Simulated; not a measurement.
# CmO2, a composed functional: a self-consistent calculation at fixed positions

Program: an electronic-structure code (development build), plane waves with its own PAW datasets. The cell is a known structure type with other elements put in, at an estimated volume. It was generated, and needn't be a real material.

## Input

Lengths are in Å, energies in eV and positions fractional. Keys for the starting density, mixing and convergence are left out.

```yaml
crystal:
  lattice:
    - [0.0, 2.69578, 2.69578]
    - [2.69578, 0.0, 2.69578]
    - [2.69578, 2.69578, 0.0]
  atoms:
    - { symbol: Cm, position: [0.0, 0.0, 0.0], spin: 7.0 }
    - { symbol: O, position: [0.25, 0.25, 0.25] }
    - { symbol: O, position: [0.75, 0.75, 0.75] }
kpoints:
  mp_grid: { grid: [4, 4, 4], shift: [0, 0, 0] }
magnetization:
  spin_polarized: true
scf:
  occupations: { method: fermi_dirac, width: 0.1227 }
hamiltonian:
  pseudopotentials: { kind: paw }
  xc: { preset: r2scan0, exx: 0.269 }
basis:
  ecutwfc: 500
```

## Result

The hybrid ran on the mesh above. Its free energy and density were then corrected to a 6×6×6 mesh, by adding the change that an r2SCAN run showed between the two meshes.

- Free energy: -17331.7086 eV per cell, -5777.2362 eV per atom (its zero depends on the PAW datasets)
- Valence electrons: 30
- k-points at the start of the run: 8
- Spin: collinear
- Total spin moment of the cell: about 6.0 μB

Electrons near each atom are the smooth valence density's integral over a sphere (radii in Å: Cm 1.40, O 0.95). The spheres may overlap, only waves up to 11 Å⁻¹ are summed, and the values aren't ionic charges. The spin moments are the program's own, from other spheres that don't overlap.

| Atom | Electrons | Spin moment, μB |
|---|---|---|
| Cm 1 | 15.27 | 5.82 |
| O 2 | 5.77 | -0.11 |
| O 3 | 5.77 | -0.11 |

Long-wave Fourier components of the smooth valence density, as its integral over the cell times exp(-iG·r), in electrons:

| h k l | d, Å | Re | Im |
|---|---|---|---|
| 0 0 1 | 3.113 | 9.80 | 0.00 |
| 0 1 0 | 3.113 | 9.80 | 0.00 |
| 1 0 0 | 3.113 | 9.80 | 0.00 |
| 1 1 1 | 3.113 | 9.80 | 0.00 |
| 0 1 1 | 2.696 | -0.13 | 0.00 |
| 1 0 1 | 2.696 | -0.13 | 0.00 |
| 1 1 0 | 2.696 | -0.13 | 0.00 |
| 0 1 -1 | 1.906 | 10.6 | 0.00 |
| 1 0 -1 | 1.906 | 10.6 | 0.00 |
| 1 1 2 | 1.906 | 10.6 | 0.00 |
| 1 2 1 | 1.906 | 10.6 | 0.00 |
| 1 -1 0 | 1.906 | 10.6 | 0.00 |
| 2 1 1 | 1.906 | 10.6 | 0.00 |
| 0 1 2 | 1.626 | 3.36 | 0.00 |

This state isn't known to be the ground state. An open f shell has many self-consistent states, and a run often ends in a higher one.
